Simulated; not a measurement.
# O12Ge4Cu4, PBE +U: a self-consistent calculation at fixed positions

Program: an electronic-structure code (development build), plane waves with its own PAW datasets. The cell matches entry 1528527 of the Crystallography Open Database, at 0.976 times its volume per atom.

## Input

Lengths are in Å, energies in eV and positions fractional. Keys for the starting density, mixing and convergence are left out.

```yaml
crystal:
  lattice:
    - [4.76063853, 0.0, 0.0]
    - [0.0, 8.4302974, 0.0]
    - [0.0, 0.0, 5.81194621]
  atoms:
    - { symbol: O, position: [0.807, 0.153, 0.25] }
    - { symbol: O, position: [0.807, 0.153, 0.75] }
    - { symbol: O, position: [0.193, 0.653, 0.25] }
    - { symbol: O, position: [0.193, 0.653, 0.75] }
    - { symbol: O, position: [0.302, 0.0, 0.0] }
    - { symbol: O, position: [0.302, 0.0, 0.5] }
    - { symbol: O, position: [0.698, 0.5, 0.0] }
    - { symbol: O, position: [0.698, 0.5, 0.5] }
    - { symbol: Ge, position: [0.08, 0.0, 0.25] }
    - { symbol: Ge, position: [0.08, 0.0, 0.75] }
    - { symbol: Ge, position: [0.92, 0.5, 0.25] }
    - { symbol: Ge, position: [0.92, 0.5, 0.75] }
    - { symbol: Cu, position: [0.5, 0.25, 0.0] }
    - { symbol: Cu, position: [0.5, 0.25, 0.5] }
    - { symbol: Cu, position: [0.5, 0.75, 0.0] }
    - { symbol: Cu, position: [0.5, 0.75, 0.5] }
    - { symbol: O, position: [0.807, 0.847, 0.25] }
    - { symbol: O, position: [0.807, 0.847, 0.75] }
    - { symbol: O, position: [0.193, 0.347, 0.25] }
    - { symbol: O, position: [0.193, 0.347, 0.75] }
kpoints:
  mp_grid: { grid: [4, 2, 3], shift: [0.0, 0.5, 0.5] }
magnetization:
  spin_polarized: true
scf:
  occupations: { method: fermi_dirac }
hamiltonian:
  pseudopotentials: { kind: paw }
  xc: pbe
  hubbard:
    projectors: all-electron-ortho-atomic
    sites: [{ species: Cu, l: d, u: 4.9, j: 0.42 }]
basis:
  ecutwfc: 420
```

## Result

- Free energy: -50471.5769 eV per cell, -2523.5788 eV per atom (its zero depends on the PAW datasets)
- Energy extrapolated to zero smearing: -50471.4711 eV per cell
- Valence electrons: 204
- k-points at the start of the run: 6
- Spin: collinear

Electrons near each atom are the smooth valence density's integral over a sphere (radii in Å: O 0.95, Ge 1.40, Cu 1.40). The spheres may overlap, only waves up to 11 Å⁻¹ are summed, and the values aren't ionic charges. The spin moments are the program's own, from other spheres that don't overlap.

| Atom | Electrons | Spin moment, μB |
|---|---|---|
| O 1 | 5.56 | 0.32 |
| O 2 | 5.56 | 0.32 |
| O 3 | 5.56 | 0.32 |
| O 4 | 5.56 | 0.32 |
| O 5 | 5.75 | -0.01 |
| O 6 | 5.75 | -0.01 |
| O 7 | 5.75 | -0.01 |
| O 8 | 5.75 | -0.01 |
| Ge 9 | 14.37 | 0.00 |
| Ge 10 | 14.37 | 0.00 |
| Ge 11 | 14.37 | 0.00 |
| Ge 12 | 14.37 | 0.00 |
| Cu 13 | 18.29 | 0.29 |
| Cu 14 | 18.29 | 0.29 |
| Cu 15 | 18.29 | 0.29 |
| Cu 16 | 18.29 | 0.29 |
| O 17 | 5.56 | 0.32 |
| O 18 | 5.56 | 0.32 |
| O 19 | 5.56 | 0.32 |
| O 20 | 5.56 | 0.32 |

Long-wave Fourier components of the smooth valence density, as its integral over the cell times exp(-iG·r), in electrons:

| h k l | d, Å | Re | Im |
|---|---|---|---|
| 1 0 0 | 4.761 | -18.5 | 0.00 |
| 0 2 0 | 4.215 | -14.9 | 0.00 |
| 1 1 0 | 4.145 | 0.00 | -18.0 |
| 1 -1 0 | 4.145 | 0.00 | -18.0 |
| 1 2 0 | 3.156 | 82.9 | 0.00 |
| 1 -2 0 | 3.156 | 82.9 | 0.00 |
| 0 0 2 | 2.906 | 3.14 | 0.00 |
| 1 0 2 | 2.480 | -98.6 | 0.00 |
| 1 0 -2 | 2.480 | -98.6 | 0.00 |
| 1 3 0 | 2.420 | 0.00 | -57.4 |
| 1 -3 0 | 2.420 | 0.00 | -57.4 |
| 0 2 2 | 2.393 | -60.2 | 0.00 |
| 0 2 -2 | 2.393 | -60.2 | 0.00 |
| 2 0 0 | 2.380 | 35.6 | 0.00 |

This state isn't known to be the ground state.
